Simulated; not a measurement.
# Lu2Te2Al, r2SCAN: a self-consistent calculation at fixed positions

Program: an electronic-structure code (development build), plane waves with its own PAW datasets. The cell is a known structure type with other elements put in, then strained and with its atoms displaced. It was generated, and needn't be a real material.

## Input

Lengths are in Å, energies in eV and positions fractional. Keys for the starting density, mixing and convergence are left out.

```yaml
crystal:
  lattice:
    - [-0.035475, 0.000774, 4.506387]
    - [4.67643, -3.141428, 2.215335]
    - [4.707009, 3.13415, -2.289957]
  atoms:
    - { symbol: Lu, position: [0.469897, 0.721666, 0.682582] }
    - { symbol: Lu, position: [0.50137, 0.310472, 0.297996] }
    - { symbol: Te, position: [0.770765, 0.72473, 0.282084] }
    - { symbol: Te, position: [0.175918, 0.308027, 0.704909] }
    - { symbol: Al, position: [0.004199, 0.996469, 0.002406] }
kpoints:
  mp_grid: { grid: [5, 4, 4], shift: [0.5, 0.0, 0.5] }
magnetization:
  spin_polarized: false
scf:
  occupations: { method: fermi_dirac }
  lower_state_search: "off"
hamiltonian:
  pseudopotentials: { kind: paw }
  xc: r2scan
basis:
  ecutwfc: 500
```

## Result

- Free energy: -44018.0780 eV per cell, -8803.6156 eV per atom (its zero depends on the PAW datasets)
- Energy extrapolated to zero smearing: -44018.0184 eV per cell
- Valence electrons: 85
- k-points at the start of the run: 40
- Spin: not polarised

Electrons near each atom are the smooth valence density's integral over a sphere (radii in Å: Lu 1.40, Te 1.40, Al 1.40). The spheres may overlap, only waves up to 11 Å⁻¹ are summed, and the values aren't ionic charges.

| Atom | Electrons |
|---|---|
| Lu 1 | 22.73 |
| Lu 2 | 22.73 |
| Te 3 | 14.29 |
| Te 4 | 14.27 |
| Al 5 | 1.89 |

Long-wave Fourier components of the smooth valence density, as its integral over the cell times exp(-iG·r), in electrons:

| h k l | d, Å | Re | Im |
|---|---|---|---|
| 0 1 0 | 5.221 | -16.7 | 1.93 |
| 0 0 1 | 5.213 | -19.7 | -1.22 |
| 0 1 1 | 4.691 | -6.84 | -0.21 |
| 1 0 -1 | 4.087 | -11.5 | -2.66 |
| 1 1 0 | 4.037 | -7.27 | -1.67 |
| 1 0 0 | 3.661 | -30.2 | -2.35 |
| 1 1 -1 | 3.660 | -32.3 | 2.86 |
| 0 1 -1 | 3.138 | 18.2 | -3.18 |
| 1 -1 -1 | 2.906 | 34.3 | 4.99 |
| 1 0 -2 | 2.902 | 30.8 | -0.58 |
| 1 2 0 | 2.869 | 30.5 | -3.08 |
| 1 1 1 | 2.867 | 29.7 | 1.73 |
| 0 2 1 | 2.801 | 21.2 | -2.85 |
| 0 1 2 | 2.797 | 24.0 | 0.67 |

This state isn't known to be the ground state.
